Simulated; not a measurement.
# Sn2Y2AlNb, a composed functional: a self-consistent calculation at fixed positions

Program: an electronic-structure code (development build), plane waves with its own PAW datasets. The cell is a crystal's, with a point defect. It was generated, and needn't be a real material.

## Input

Lengths are in Å, energies in eV and positions fractional. Keys for the starting density, mixing and convergence are left out.

```yaml
crystal:
  lattice:
    - [2.311448, 4.026993, 0.009869]
    - [-2.307644, 4.024797, 0.02551]
    - [-0.024877, 0.032487, 7.172662]
  atoms:
    - { symbol: Sn, position: [0.654019, 0.672213, 0.4735] }
    - { symbol: Sn, position: [0.324629, 0.340219, 0.960138] }
    - { symbol: "Y", position: [0.015441, 0.002893, 0.260864] }
    - { symbol: "Y", position: [0.994301, 0.986961, 0.745175] }
    - { symbol: Al, position: [0.672705, 0.672446, 0.061412] }
    - { symbol: Nb, position: [0.324921, 0.331599, 0.559106] }
kpoints:
  mp_grid: { grid: [5, 5, 3], shift: [0.5, 0.0, 0.5] }
magnetization:
  spin_polarized: false
scf:
  occupations: { method: gaussian, width: 0.0452 }
  lower_state_search: "off"
hamiltonian:
  pseudopotentials: { kind: paw }
  xc: { exchange: { rpw86: 0.1, pbe: 0.9 }, correlation: lyp }
basis:
  ecutwfc: 420
```

## Result

- Free energy: -24846.6906 eV per cell, -4141.1151 eV per atom (its zero depends on the PAW datasets)
- Energy extrapolated to zero smearing: -24846.6878 eV per cell
- Valence electrons: 66
- k-points at the start of the run: 38
- Spin: not polarised

Electrons near each atom are the smooth valence density's integral over a sphere (radii in Å: Sn 1.40, Y 1.40, Al 1.40, Nb 1.40). The spheres may overlap, only waves up to 11 Å⁻¹ are summed, and the values aren't ionic charges.

| Atom | Electrons |
|---|---|
| Sn 1 | 12.64 |
| Sn 2 | 12.52 |
| Y 3 | 9.02 |
| Y 4 | 9.08 |
| Al 5 | 2.15 |
| Nb 6 | 11.56 |

Long-wave Fourier components of the smooth valence density, as its integral over the cell times exp(-iG·r), in electrons:

| h k l | d, Å | Re | Im |
|---|---|---|---|
| 0 0 1 | 7.172 | -9.79 | 4.36 |
| 1 1 0 | 4.026 | -1.55 | 6.14 |
| 1 0 0 | 4.008 | -0.98 | -7.99 |
| 0 1 0 | 4.005 | -1.17 | -5.81 |
| 0 0 2 | 3.586 | 11.3 | 1.83 |
| 1 1 1 | 3.524 | -4.90 | 7.15 |
| 0 1 1 | 3.512 | 7.68 | -10.3 |
| 1 0 -1 | 3.501 | -1.92 | -6.87 |
| 1 1 -1 | 3.497 | 10.2 | 10.9 |
| 1 0 1 | 3.497 | 8.92 | -9.43 |
| 0 1 -1 | 3.481 | -3.41 | -6.65 |
| 1 1 2 | 2.690 | -15.8 | 2.69 |
| 0 1 2 | 2.686 | -20.5 | -3.83 |
| 1 0 -2 | 2.675 | -15.8 | -2.82 |

This state isn't known to be the ground state.
